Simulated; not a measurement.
# NbN6DyBa2, PBE: a self-consistent calculation at fixed positions

Program: an electronic-structure code (development build), plane waves with its own PAW datasets. The cell is a known structure type with other elements put in, then strained and with its atoms displaced. It was generated, and needn't be a real material.

## Input

Lengths are in Å, energies in eV and positions fractional. Keys for the starting density, mixing and convergence are left out.

```yaml
crystal:
  lattice:
    - [0.022912, 6.466382, 0.027199]
    - [6.10553, 0.022912, 0.068191]
    - [3.015793, 3.225331, -4.261412]
  atoms:
    - { symbol: Nb, position: [0.479634, 0.499827, 0.986777] }
    - { symbol: "N", position: [0.228496, 0.259523, 0.456204] }
    - { symbol: "N", position: [0.723477, 0.737497, 0.575944] }
    - { symbol: Dy, position: [0.995788, 0.970187, 0.031107] }
    - { symbol: "N", position: [0.320751, 0.252024, 0.955362] }
    - { symbol: "N", position: [0.251606, 0.67715, 0.056156] }
    - { symbol: "N", position: [0.701076, 0.765752, 0.975887] }
    - { symbol: "N", position: [0.78597, 0.287845, 0.016357] }
    - { symbol: Ba, position: [0.765984, 0.282051, 0.48673] }
    - { symbol: Ba, position: [0.229143, 0.701491, 0.532089] }
kpoints:
  mp_grid: { grid: [4, 4, 4], shift: [0.0, 0.5, 0.0] }
magnetization:
  spin_polarized: false
scf:
  occupations: { method: fermi_dirac }
  lower_state_search: "off"
hamiltonian:
  pseudopotentials: { kind: paw }
  xc: pbe
basis:
  ecutwfc: 420
```

## Result

- Free energy: -29357.1168 eV per cell, -2935.7117 eV per atom (its zero depends on the PAW datasets)
- Energy extrapolated to zero smearing: -29356.7429 eV per cell
- Valence electrons: 83
- k-points at the start of the run: 32
- Spin: not polarised

Electrons near each atom are the smooth valence density's integral over a sphere (radii in Å: Nb 1.40, N 1.02, Dy 1.40, Ba 1.40). The spheres may overlap, only waves up to 11 Å⁻¹ are summed, and the values aren't ionic charges.

| Atom | Electrons |
|---|---|
| Nb 1 | 12.66 |
| N 2 | 4.60 |
| N 3 | 4.87 |
| Dy 4 | 17.95 |
| N 5 | 4.71 |
| N 6 | 4.86 |
| N 7 | 4.53 |
| N 8 | 4.52 |
| Ba 9 | 7.39 |
| Ba 10 | 7.37 |

Long-wave Fourier components of the smooth valence density, as its integral over the cell times exp(-iG·r), in electrons:

| h k l | d, Å | Re | Im |
|---|---|---|---|
| 1 0 0 | 5.193 | 5.71 | -0.74 |
| 1 0 1 | 5.151 | 0.84 | -5.47 |
| 0 1 0 | 5.034 | -0.26 | 2.42 |
| 0 1 1 | 4.929 | 4.31 | -0.41 |
| 1 1 1 | 4.455 | 21.2 | -0.02 |
| 1 -1 0 | 4.423 | 21.2 | 2.11 |
| 0 0 1 | 4.308 | 21.7 | -0.86 |
| 2 0 1 | 3.233 | 22.4 | 4.54 |
| 1 1 0 | 3.132 | 19.4 | 3.81 |
| 1 -1 1 | 3.102 | 20.0 | 0.35 |
| 1 -1 -1 | 3.070 | 19.5 | -2.11 |
| 1 1 2 | 3.063 | 20.3 | -5.46 |
| 0 2 1 | 3.052 | 20.1 | 1.89 |
| 2 1 1 | 2.734 | 12.0 | -1.94 |

This state isn't known to be the ground state.
